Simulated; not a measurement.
# MoRb2Cl6, r2SCAN: a self-consistent calculation at fixed positions

Program: an electronic-structure code (development build), plane waves with its own PAW datasets. The cell is a known structure type with other elements put in, then strained and with its atoms displaced. It was generated, and needn't be a real material.

## Input

Lengths are in Å, energies in eV and positions fractional. Keys for the starting density, mixing and convergence are left out.

```yaml
crystal:
  lattice:
    - [0.02102, 5.05742, 5.052733]
    - [5.069884, 0.006622, 5.06713]
    - [5.060188, 5.062121, 0.016318]
  atoms:
    - { symbol: Mo, position: [0.060275, 0.016081, 0.975655] }
    - { symbol: Rb, position: [0.27835, 0.236932, 0.258314] }
    - { symbol: Rb, position: [0.680234, 0.80727, 0.733493] }
    - { symbol: Cl, position: [0.74613, 0.244955, 0.213101] }
    - { symbol: Cl, position: [0.260773, 0.746303, 0.199235] }
    - { symbol: Cl, position: [0.242075, 0.807165, 0.705] }
    - { symbol: Cl, position: [0.726576, 0.301382, 0.738439] }
    - { symbol: Cl, position: [0.240679, 0.209378, 0.838481] }
    - { symbol: Cl, position: [0.717075, 0.741078, 0.272131] }
kpoints:
  mp_grid: { grid: [3, 3, 3], shift: [0.5, 0.0, 0.0] }
magnetization:
  spin_polarized: false
scf:
  occupations: { method: fermi_dirac, width: 0.0674 }
  lower_state_search: "off"
hamiltonian:
  pseudopotentials: { kind: paw }
  xc: r2scan
basis:
  ecutwfc: 500
```

## Result

- Free energy: -18035.5615 eV per cell, -2003.9513 eV per atom (its zero depends on the PAW datasets)
- Energy extrapolated to zero smearing: -18035.4760 eV per cell
- Valence electrons: 74
- k-points at the start of the run: 14
- Spin: not polarised

Electrons near each atom are the smooth valence density's integral over a sphere (radii in Å: Mo 1.40, Rb 1.40, Cl 1.28). The spheres may overlap, only waves up to 11 Å⁻¹ are summed, and the values aren't ionic charges.

| Atom | Electrons |
|---|---|
| Mo 1 | 13.08 |
| Rb 2 | 7.46 |
| Rb 3 | 7.46 |
| Cl 4 | 6.23 |
| Cl 5 | 6.35 |
| Cl 6 | 6.21 |
| Cl 7 | 6.16 |
| Cl 8 | 6.69 |
| Cl 9 | 6.17 |

Long-wave Fourier components of the smooth valence density, as its integral over the cell times exp(-iG·r), in electrons:

| h k l | d, Å | Re | Im |
|---|---|---|---|
| 1 1 1 | 5.853 | 15.1 | -2.63 |
| 0 1 0 | 5.843 | 15.9 | -1.33 |
| 0 0 1 | 5.828 | 13.6 | 0.95 |
| 1 0 0 | 5.821 | 4.45 | -4.47 |
| 1 0 1 | 5.056 | 8.85 | -5.96 |
| 0 1 1 | 5.054 | 8.60 | -0.59 |
| 1 1 0 | 5.052 | 7.94 | -10.8 |
| 1 2 1 | 3.584 | 9.51 | -6.14 |
| 1 1 2 | 3.579 | 10.0 | -9.81 |
| 2 1 1 | 3.574 | 7.11 | -4.92 |
| 0 1 -1 | 3.573 | 10.3 | -8.25 |
| 1 -1 0 | 3.571 | 8.86 | -3.61 |
| 1 0 -1 | 3.562 | 9.53 | -6.85 |
| 1 2 2 | 3.055 | 6.28 | -1.78 |

This state isn't known to be the ground state.
